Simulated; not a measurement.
# Se4Tl2Fe2, PBE: a self-consistent calculation at fixed positions

Program: an electronic-structure code (development build), plane waves with its own PAW datasets. The cell is disordered. It was generated, and needn't be a real material.

## Input

Lengths are in Å, energies in eV and positions fractional. Keys for the starting density, mixing and convergence are left out.

```yaml
crystal:
  lattice:
    - [5.588292, -0.321233, 0.302849]
    - [-0.438245, 6.017949, 1.6375]
    - [-0.56374, 0.275493, 6.74023]
  atoms:
    - { symbol: Se, position: [0.601387, 0.144828, 0.322177] }
    - { symbol: Se, position: [0.109642, 0.207449, 0.438625] }
    - { symbol: Tl, position: [0.284257, 0.682453, 0.484514] }
    - { symbol: Tl, position: [0.304525, 0.479571, 0.995153] }
    - { symbol: Fe, position: [0.807349, 0.721486, 0.205928] }
    - { symbol: Fe, position: [0.749871, 0.413258, 0.664967] }
    - { symbol: Se, position: [0.184664, 0.979255, 0.883196] }
    - { symbol: Se, position: [0.692468, 0.856249, 0.746115] }
kpoints:
  mp_grid: { grid: [3, 3, 3], shift: [0.0, 0.0, 0.0] }
magnetization:
  spin_polarized: false
scf:
  occupations: { method: methfessel_paxton, width: 0.0167 }
  lower_state_search: "off"
hamiltonian:
  pseudopotentials: { kind: paw }
  xc: pbe
basis:
  ecutwfc: 420
```

## Result

- Free energy: -53716.3286 eV per cell, -6714.5411 eV per atom (its zero depends on the PAW datasets)
- Energy extrapolated to zero smearing: -53716.3282 eV per cell
- Valence electrons: 122
- k-points at the start of the run: 14
- Spin: not polarised

Electrons near each atom are the smooth valence density's integral over a sphere (radii in Å: Se 1.40, Tl 1.40, Fe 1.40). The spheres may overlap, only waves up to 11 Å⁻¹ are summed, and the values aren't ionic charges.

| Atom | Electrons |
|---|---|
| Se 1 | 14.66 |
| Se 2 | 14.67 |
| Tl 3 | 11.17 |
| Tl 4 | 11.18 |
| Fe 5 | 14.82 |
| Fe 6 | 14.84 |
| Se 7 | 14.65 |
| Se 8 | 14.67 |

Long-wave Fourier components of the smooth valence density, as its integral over the cell times exp(-iG·r), in electrons:

| h k l | d, Å | Re | Im |
|---|---|---|---|
| 0 0 1 | 6.445 | -12.8 | 3.48 |
| 0 1 0 | 5.919 | 5.49 | 3.24 |
| 1 0 0 | 5.571 | -0.54 | 7.08 |
| 0 1 1 | 5.223 | -4.01 | 16.0 |
| 1 -1 0 | 4.291 | 9.76 | -1.89 |
| 1 0 1 | 4.220 | -0.98 | -7.91 |
| 1 0 -1 | 4.210 | -0.25 | -8.02 |
| 1 -1 -1 | 3.998 | 15.3 | -8.23 |
| 1 1 0 | 3.857 | -6.59 | -4.27 |
| 0 1 -1 | 3.819 | 8.23 | 13.5 |
| 1 1 1 | 3.647 | 18.0 | 21.0 |
| 0 1 2 | 3.280 | 1.28 | 15.1 |
| 1 -1 1 | 3.258 | 14.0 | -7.33 |
| 0 0 2 | 3.223 | -9.88 | 12.8 |

This state isn't known to be the ground state.
